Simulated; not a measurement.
# Cd2Dy6Fe, PBE: a self-consistent calculation at fixed positions

Program: an electronic-structure code (development build), plane waves with its own PAW datasets. The cell is a known structure type with other elements put in, at an estimated volume. It was generated, and needn't be a real material.

## Input

Lengths are in Å, energies in eV and positions fractional. Keys for the starting density, mixing and convergence are left out.

```yaml
crystal:
  lattice:
    - [3.97403547, 6.88322821, 0.0]
    - [-3.97403547, 6.88322821, 0.0]
    - [0.0, 0.0, 4.03171265]
  atoms:
    - { symbol: Cd, position: [0.6667, 0.6666, 0.5] }
    - { symbol: Cd, position: [0.3333, 0.3334, 0.5] }
    - { symbol: Dy, position: [0.76206, 0.23794, 0.5], spin: 5.0 }
    - { symbol: Dy, position: [0.23794, 0.0, 0.5], spin: -5.0 }
    - { symbol: Dy, position: [0.0, 0.76206, 0.5], spin: 5.0 }
    - { symbol: Dy, position: [0.40153, 0.59847, 0.0], spin: -5.0 }
    - { symbol: Dy, position: [0.59847, 0.0, 0.0], spin: 5.0 }
    - { symbol: Dy, position: [0.0, 0.40153, 0.0], spin: -5.0 }
    - { symbol: Fe, position: [0.0, 0.0, 0.0], spin: 4.0 }
kpoints:
  mp_grid: { grid: [3, 3, 5], shift: [0.0, 0.0, 0.0] }
magnetization:
  spin_polarized: true
scf:
  occupations: { method: gaussian, width: 0.0316 }
hamiltonian:
  pseudopotentials: { kind: paw }
  xc: pbe
basis:
  ecutwfc: 420
```

## Result

- Free energy: -84621.5904 eV per cell, -9402.3989 eV per atom (its zero depends on the PAW datasets)
- Energy extrapolated to zero smearing: -84621.5777 eV per cell
- Valence electrons: 176
- k-points at the start of the run: 23 (the crystal's symmetry wasn't imposed)
- Spin: collinear
- Total spin moment of the cell: about 0.1 μB

Electrons near each atom are the smooth valence density's integral over a sphere (radii in Å: Cd 1.40, Dy 1.40, Fe 1.40). The spheres may overlap, only waves up to 11 Å⁻¹ are summed, and the values aren't ionic charges. The spin moments are the program's own, from other spheres that don't overlap.

| Atom | Electrons | Spin moment, μB |
|---|---|---|
| Cd 1 | 18.98 | 0.00 |
| Cd 2 | 18.98 | 0.00 |
| Dy 3 | 17.97 | 4.67 |
| Dy 4 | 17.97 | -4.71 |
| Dy 5 | 17.97 | 4.67 |
| Dy 6 | 17.83 | -4.65 |
| Dy 7 | 17.83 | 4.62 |
| Dy 8 | 17.83 | -4.64 |
| Fe 9 | 15.77 | 0.23 |

Long-wave Fourier components of the smooth valence density, as its integral over the cell times exp(-iG·r), in electrons:

| h k l | d, Å | Re | Im |
|---|---|---|---|
| 1 0 0 | 6.883 | 6.02 | 0.00 |
| 0 1 0 | 6.883 | 5.99 | 0.00 |
| 1 1 0 | 6.883 | 6.02 | 0.00 |
| 0 0 1 | 4.032 | -18.6 | 0.00 |
| 1 -1 0 | 3.974 | 12.8 | 3.95 |
| 2 1 0 | 3.974 | 12.8 | -3.95 |
| 1 2 0 | 3.974 | 12.8 | 3.95 |
| 1 0 1 | 3.479 | 2.52 | 0.01 |
| 1 0 -1 | 3.479 | 2.52 | 0.00 |
| 0 1 1 | 3.479 | 2.54 | 0.00 |
| 0 1 -1 | 3.479 | 2.54 | 0.01 |
| 1 1 1 | 3.479 | 2.53 | 0.00 |
| 1 1 -1 | 3.479 | 2.52 | 0.00 |
| 2 0 0 | 3.442 | 7.07 | 0.00 |

This state isn't known to be the ground state. An open f shell has many self-consistent states, and a run often ends in a higher one.
